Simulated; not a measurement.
# Sb2Lu, a composed functional: a self-consistent calculation at fixed positions

Program: an electronic-structure code (development build), plane waves with its own PAW datasets. The cell is a known structure type with other elements put in, at an estimated volume. It was generated, and needn't be a real material.

## Input

Lengths are in Å, energies in eV and positions fractional. Keys for the starting density, mixing and convergence are left out.

```yaml
crystal:
  lattice:
    - [4.299408, 0.0, 0.0]
    - [-2.149704, 3.723403, 0.0]
    - [0.0, 0.0, 4.644281]
  atoms:
    - { symbol: Sb, position: [0.3333, 0.6667, 0.5] }
    - { symbol: Sb, position: [0.6666, 0.3333, 0.5] }
    - { symbol: Lu, position: [0.0, 0.0, 0.0] }
kpoints:
  mp_grid: { grid: [3, 3, 3], shift: [0, 0, 0] }
magnetization:
  spin_polarized: false
scf:
  occupations: { method: gaussian, width: 0.0514 }
hamiltonian:
  pseudopotentials: { kind: paw }
  xc:
    exchange: pbe
    correlation: pbe
    exx: { coeff: 0.126, omega: 0.101 }
basis:
  ecutwfc: 420
```

## Result

The hybrid ran on the mesh above. Its free energy and density were then corrected to a 5×5×4 mesh, by adding the change that a PBE run showed between the two meshes.

- Free energy: -27702.3396 eV per cell, -9234.1132 eV per atom (its zero depends on the PAW datasets)
- Valence electrons: 55
- k-points at the start of the run: 8
- Spin: not polarised

Electrons near each atom are the smooth valence density's integral over a sphere (radii in Å: Sb 1.40, Lu 1.40). The spheres may overlap, only waves up to 11 Å⁻¹ are summed, and the values aren't ionic charges.

| Atom | Electrons |
|---|---|
| Sb 1 | 13.62 |
| Sb 2 | 13.62 |
| Lu 3 | 22.71 |

Long-wave Fourier components of the smooth valence density, as its integral over the cell times exp(-iG·r), in electrons:

| h k l | d, Å | Re | Im |
|---|---|---|---|
| 0 0 1 | 4.644 | -2.64 | 0.00 |
| 0 1 0 | 3.723 | 8.67 | 0.00 |
| 1 0 0 | 3.723 | 8.67 | 0.00 |
| 1 -1 0 | 3.723 | 8.67 | 0.00 |
| 0 1 1 | 2.905 | 25.4 | 0.00 |
| 0 1 -1 | 2.905 | 25.4 | 0.00 |
| 1 0 1 | 2.905 | 25.4 | 0.00 |
| 1 0 -1 | 2.905 | 25.4 | 0.00 |
| 1 -1 1 | 2.905 | 25.4 | 0.00 |
| 1 -1 -1 | 2.905 | 25.4 | 0.00 |
| 0 0 2 | 2.322 | 28.2 | 0.00 |
| 1 1 0 | 2.150 | 26.3 | 0.00 |
| 1 -2 0 | 2.150 | 26.3 | 0.00 |
| 2 -1 0 | 2.150 | 26.3 | 0.01 |

This state isn't known to be the ground state.
